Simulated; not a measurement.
# In4Ba, a composed functional: a self-consistent calculation at fixed positions

Program: an electronic-structure code (development build), plane waves with its own PAW datasets. The cell is a known structure type with other elements put in, at an estimated volume, with no exact symmetry. It was generated, and needn't be a real material.

## Input

Lengths are in Å, energies in eV and positions fractional. Keys for the starting density, mixing and convergence are left out.

```yaml
crystal:
  lattice:
    - [-0.05502806, 5.12150627, 0.18434614]
    - [5.03057876, -0.05502806, 0.15312804]
    - [2.30627232, 2.31473247, -5.79361253]
  atoms:
    - { symbol: In, position: [0.790287, 0.266315, 0.47674] }
    - { symbol: In, position: [0.282576, 0.691997, 0.48775] }
    - { symbol: In, position: [0.398451, 0.398143, 0.200806] }
    - { symbol: In, position: [0.586941, 0.612206, 0.756135] }
    - { symbol: Ba, position: [0.984375, 0.994929, 0.014647] }
kpoints:
  mp_grid: { grid: [4, 4, 3], shift: [0.0, 0.0, 0.0] }
magnetization:
  spin_polarized: false
scf:
  occupations: { method: tetrahedron }
  lower_state_search: "off"
hamiltonian:
  pseudopotentials: { kind: paw }
  xc: { exchange: { rpbe: 0.64, b88: 0.36 }, correlation: lyp }
basis:
  ecutwfc: 420
```

## Result

- Free energy: -28387.1526 eV per cell, -5677.4305 eV per atom (its zero depends on the PAW datasets)
- Valence electrons: 62
- k-points at the start of the run: 26
- Spin: not polarised

Electrons near each atom are the smooth valence density's integral over a sphere (radii in Å: In 1.40, Ba 1.40). The spheres may overlap, only waves up to 11 Å⁻¹ are summed, and the values aren't ionic charges.

| Atom | Electrons |
|---|---|
| In 1 | 11.49 |
| In 2 | 11.56 |
| In 3 | 11.62 |
| In 4 | 11.62 |
| Ba 5 | 7.36 |

Long-wave Fourier components of the smooth valence density, as its integral over the cell times exp(-iG·r), in electrons:

| h k l | d, Å | Re | Im |
|---|---|---|---|
| 0 0 1 | 5.942 | -11.0 | -2.62 |
| 1 0 0 | 4.825 | -10.4 | -0.26 |
| 0 1 0 | 4.733 | -14.5 | 0.09 |
| 1 0 1 | 4.574 | -7.62 | -2.51 |
| 0 1 1 | 4.527 | -5.26 | -0.96 |
| 1 -1 0 | 3.628 | 5.87 | 7.75 |
| 1 1 1 | 3.538 | 4.40 | 2.47 |
| 1 0 -1 | 3.249 | 9.51 | 0.45 |
| 0 1 -1 | 3.209 | 15.6 | -0.71 |
| 1 1 0 | 3.175 | 23.8 | -0.95 |
| 1 -1 -1 | 3.107 | 21.2 | -6.63 |
| 1 -1 1 | 3.086 | 19.6 | -3.48 |
| 1 0 2 | 3.025 | 11.3 | 2.51 |
| 0 1 2 | 3.021 | 8.84 | 0.50 |

This state isn't known to be the ground state.
